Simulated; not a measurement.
# Cs, PBE: a self-consistent calculation at fixed positions

Program: an electronic-structure code (development build), plane waves with its own PAW datasets. The system is an isolated atom, molecule or cluster in a periodic box.

## Input

Lengths are in Å, energies in eV and positions fractional. Keys for the starting density, mixing and convergence are left out.

```yaml
crystal:
  lattice:
    - [10.093483, 0.0, 0.0]
    - [0.0, 9.022403, 0.0]
    - [0.0, 0.0, 10.601074]
  atoms:
    - { symbol: Cs, position: [0.749687, 0.794868, 0.183264] }
kpoints:
  mp_grid: { grid: [1, 1, 1], shift: [0.0, 0.0, 0.0] }
magnetization:
  spin_polarized: false
scf:
  occupations: { method: fermi_dirac }
  lower_state_search: "off"
hamiltonian:
  pseudopotentials: { kind: paw }
  xc: pbe
basis:
  ecutwfc: 420
```

## Result

- Free energy: -5670.2528 eV per cell, -5670.2528 eV per atom (its zero depends on the PAW datasets)
- Energy extrapolated to zero smearing: -5670.1835 eV per cell
- Valence electrons: 9
- k-points at the start of the run: 1
- Spin: not polarised

Electrons near each atom are the smooth valence density's integral over a sphere (radii in Å: Cs 1.40). The spheres may overlap, only waves up to 11 Å⁻¹ are summed, and the values aren't ionic charges.

| Atom | Electrons |
|---|---|
| Cs 1 | 6.65 |

Long-wave Fourier components of the smooth valence density, as its integral over the cell times exp(-iG·r), in electrons:

| h k l | d, Å | Re | Im |
|---|---|---|---|
| 0 0 1 | 10.601 | 3.23 | -7.24 |
| 1 0 0 | 10.094 | -0.02 | 7.82 |
| 0 1 0 | 9.022 | 2.09 | 7.21 |
| 1 0 1 | 7.310 | 6.43 | 2.88 |
| 1 0 -1 | 7.310 | -6.45 | 2.86 |
| 0 1 1 | 6.871 | 6.76 | 0.94 |
| 0 1 -1 | 6.871 | -5.21 | 4.40 |
| 1 1 0 | 6.727 | -6.49 | 1.87 |
| 1 -1 0 | 6.727 | 6.48 | 1.89 |
| 1 1 1 | 5.680 | -0.86 | 6.13 |
| 1 1 -1 | 5.680 | -3.99 | -4.74 |
| 1 -1 1 | 5.680 | 4.00 | -4.72 |
| 1 -1 -1 | 5.680 | 0.84 | 6.13 |
| 0 0 2 | 5.301 | -4.00 | -4.45 |

This state isn't known to be the ground state.
